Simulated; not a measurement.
# ThH2, PBE: a self-consistent calculation at fixed positions

Program: an electronic-structure code (development build), plane waves with its own PAW datasets. The cell matches entry 2310939 of the Crystallography Open Database, at 1.036 times its volume per atom.

## Input

Lengths are in Å, energies in eV and positions fractional. Keys for the starting density, mixing and convergence are left out.

```yaml
crystal:
  lattice:
    - [-2.073949, 2.073949, 2.544382]
    - [2.073949, -2.073949, 2.544382]
    - [2.073949, 2.073949, -2.544382]
  atoms:
    - { symbol: Th, position: [0.0, 0.0, 0.0] }
    - { symbol: H, position: [0.75, 0.25, 0.5] }
    - { symbol: H, position: [0.25, 0.75, 0.5] }
kpoints:
  mp_grid: { grid: [6, 6, 6], shift: [0.5, 0.5, 0.5] }
magnetization:
  spin_polarized: false
scf:
  occupations: { method: fermi_dirac, width: 0.0145 }
  lower_state_search: "off"
hamiltonian:
  pseudopotentials: { kind: paw }
  xc: pbe
basis:
  ecutwfc: 420
```

## Result

- Free energy: -13266.7865 eV per cell, -4422.2622 eV per atom (its zero depends on the PAW datasets)
- Energy extrapolated to zero smearing: -13266.7855 eV per cell
- Valence electrons: 14
- k-points at the start of the run: 28
- Spin: not polarised

Electrons near each atom are the smooth valence density's integral over a sphere (radii in Å: Th 1.40, H 0.66). The spheres may overlap, only waves up to 11 Å⁻¹ are summed, and the values aren't ionic charges.

| Atom | Electrons |
|---|---|
| Th 1 | 8.48 |
| H 2 | 0.67 |
| H 3 | 0.67 |

Long-wave Fourier components of the smooth valence density, as its integral over the cell times exp(-iG·r), in electrons:

| h k l | d, Å | Re | Im |
|---|---|---|---|
| 0 1 0 | 3.215 | 4.23 | 0.00 |
| 0 1 -1 | 3.215 | 4.23 | 0.00 |
| 1 0 0 | 3.215 | 4.23 | 0.00 |
| 1 0 -1 | 3.215 | 4.23 | 0.00 |
| 0 0 1 | 2.933 | 2.24 | 0.00 |
| 1 -1 0 | 2.933 | 2.24 | 0.00 |
| 1 1 -1 | 2.544 | 1.40 | 0.00 |
| 1 -1 1 | 2.074 | 2.26 | 0.00 |
| 1 -1 -1 | 2.074 | 2.26 | 0.00 |
| 0 2 -1 | 1.922 | 1.75 | 0.00 |
| 1 1 0 | 1.922 | 1.75 | 0.00 |
| 1 1 -2 | 1.922 | 1.75 | 0.00 |
| 2 0 -1 | 1.922 | 1.75 | 0.00 |
| 0 1 1 | 1.743 | 0.38 | 0.00 |

This state isn't known to be the ground state.
